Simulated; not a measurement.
# F6CdTe, r2SCAN: a self-consistent calculation at fixed positions

Program: an electronic-structure code (development build), plane waves with its own PAW datasets. The cell is a known structure type with other elements put in, then strained and with its atoms displaced. It was generated, and needn't be a real material.

## Input

Lengths are in Å, energies in eV and positions fractional. Keys for the starting density, mixing and convergence are left out.

```yaml
crystal:
  lattice:
    - [5.448546, -0.088077, 0.005258]
    - [-2.80055, 4.651334, 0.051971]
    - [-2.744734, 1.639334, 5.075283]
  atoms:
    - { symbol: F, position: [0.2691, 0.094033, 0.726703] }
    - { symbol: F, position: [0.942407, 0.450328, 0.74085] }
    - { symbol: F, position: [0.617042, 0.791006, 0.729764] }
    - { symbol: F, position: [0.736097, 0.897641, 0.262904] }
    - { symbol: F, position: [0.071101, 0.548802, 0.284442] }
    - { symbol: F, position: [0.417049, 0.283644, 0.265168] }
    - { symbol: Cd, position: [0.512521, 0.525453, 0.492639] }
    - { symbol: Te, position: [0.991595, 0.966249, 0.009142] }
kpoints:
  mp_grid: { grid: [4, 4, 4], shift: [0.0, 0.0, 0.5] }
magnetization:
  spin_polarized: false
scf:
  occupations: { method: fermi_dirac }
  lower_state_search: "off"
hamiltonian:
  pseudopotentials: { kind: paw }
  xc: r2scan
basis:
  ecutwfc: 500
```

## Result

- Free energy: -20119.5016 eV per cell, -2514.9377 eV per atom (its zero depends on the PAW datasets)
- Energy extrapolated to zero smearing: -20119.5016 eV per cell
- Valence electrons: 78
- k-points at the start of the run: 32
- Spin: not polarised

Electrons near each atom are the smooth valence density's integral over a sphere (radii in Å: F 0.96, Cd 1.40, Te 1.40). The spheres may overlap, only waves up to 11 Å⁻¹ are summed, and the values aren't ionic charges.

| Atom | Electrons |
|---|---|
| F 1 | 6.66 |
| F 2 | 6.64 |
| F 3 | 6.71 |
| F 4 | 6.73 |
| F 5 | 6.67 |
| F 6 | 6.70 |
| Cd 7 | 19.01 |
| Te 8 | 13.45 |

Long-wave Fourier components of the smooth valence density, as its integral over the cell times exp(-iG·r), in electrons:

| h k l | d, Å | Re | Im |
|---|---|---|---|
| 0 0 1 | 5.059 | -9.26 | -1.41 |
| 1 -1 -1 | 4.552 | -6.29 | 0.32 |
| 1 0 0 | 4.439 | -4.37 | 2.42 |
| 0 1 0 | 4.378 | -6.12 | 5.00 |
| 1 -1 0 | 4.012 | 27.1 | 0.63 |
| 0 1 1 | 3.978 | 25.5 | 2.49 |
| 1 0 -1 | 3.923 | 25.5 | -1.15 |
| 1 -1 -2 | 2.981 | 22.0 | 0.29 |
| 1 0 1 | 2.953 | 22.2 | 0.87 |
| 0 1 -1 | 2.895 | 22.7 | -3.08 |
| 2 -1 -1 | 2.723 | 12.1 | -0.70 |
| 1 -2 -1 | 2.712 | 5.15 | -1.94 |
| 1 1 0 | 2.638 | -0.22 | 1.54 |
| 0 1 2 | 2.562 | -3.11 | -0.93 |

This state isn't known to be the ground state.
